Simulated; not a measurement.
# Bi2Gd4O8, r2SCAN: a self-consistent calculation at fixed positions

Program: an electronic-structure code (development build), plane waves with its own PAW datasets. The cell is a known structure type with other elements put in, at an estimated volume. It was generated, and needn't be a real material.

## Input

Lengths are in Å, energies in eV and positions fractional. Keys for the starting density, mixing and convergence are left out.

```yaml
crystal:
  lattice:
    - [0.0, 4.99418529, 4.99418529]
    - [4.99418529, 0.0, 4.99418529]
    - [4.99418529, 4.99418529, 0.0]
  atoms:
    - { symbol: Bi, position: [0.375, 0.375, 0.375] }
    - { symbol: Bi, position: [0.625, 0.625, 0.625] }
    - { symbol: Gd, position: [0.0, 0.0, 0.0] }
    - { symbol: Gd, position: [0.5, 0.0, 0.0] }
    - { symbol: Gd, position: [0.0, 0.0, 0.5] }
    - { symbol: Gd, position: [0.0, 0.5, 0.0] }
    - { symbol: O, position: [0.22968, 0.22968, 0.22968] }
    - { symbol: O, position: [0.18904, 0.77032, 0.77032] }
    - { symbol: O, position: [0.22968, 0.22968, 0.81096] }
    - { symbol: O, position: [0.77032, 0.18904, 0.77032] }
    - { symbol: O, position: [0.81096, 0.22968, 0.22968] }
    - { symbol: O, position: [0.77032, 0.77032, 0.77032] }
    - { symbol: O, position: [0.22968, 0.81096, 0.22968] }
    - { symbol: O, position: [0.77032, 0.77032, 0.18904] }
kpoints:
  mp_grid: { grid: [3, 3, 3], shift: [0.0, 0.0, 0.0] }
magnetization:
  spin_polarized: false
scf:
  occupations: { method: fermi_dirac }
  lower_state_search: standard
hamiltonian:
  pseudopotentials: { kind: paw }
  xc: r2scan
basis:
  ecutwfc: 500
```

## Result

- Free energy: -66738.1366 eV per cell, -4767.0098 eV per atom (its zero depends on the PAW datasets)
- Energy extrapolated to zero smearing: -66737.7652 eV per cell
- Valence electrons: 150
- k-points at the start of the run: 4
- Spin: not polarised

Electrons near each atom are the smooth valence density's integral over a sphere (radii in Å: Bi 1.40, Gd 1.40, O 0.95). The spheres may overlap, only waves up to 11 Å⁻¹ are summed, and the values aren't ionic charges.

| Atom | Electrons |
|---|---|
| Bi 1 | 12.48 |
| Bi 2 | 12.48 |
| Gd 3 | 15.97 |
| Gd 4 | 15.97 |
| Gd 5 | 15.97 |
| Gd 6 | 15.97 |
| O 7 | 5.67 |
| O 8 | 5.67 |
| O 9 | 5.67 |
| O 10 | 5.67 |
| O 11 | 5.67 |
| O 12 | 5.67 |
| O 13 | 5.67 |
| O 14 | 5.67 |

Long-wave Fourier components of the smooth valence density, as its integral over the cell times exp(-iG·r), in electrons:

| h k l | d, Å | Re | Im |
|---|---|---|---|
| 0 0 1 | 5.767 | 21.7 | 0.00 |
| 0 1 0 | 5.767 | 21.7 | 0.00 |
| 1 0 0 | 5.767 | 21.7 | 0.00 |
| 1 1 1 | 5.767 | -21.7 | 0.00 |
| 0 1 -1 | 3.531 | 20.7 | 0.00 |
| 1 0 -1 | 3.531 | 20.7 | 0.00 |
| 1 1 2 | 3.531 | -20.7 | 0.00 |
| 1 2 1 | 3.531 | -20.7 | 0.00 |
| 1 -1 0 | 3.531 | 20.7 | 0.00 |
| 2 1 1 | 3.531 | -20.7 | 0.00 |
| 0 1 2 | 3.012 | 29.8 | 0.00 |
| 0 2 1 | 3.012 | 29.8 | 0.00 |
| 1 0 2 | 3.012 | 29.8 | 0.00 |
| 1 1 -1 | 3.012 | -29.8 | 0.00 |

This state isn't known to be the ground state.
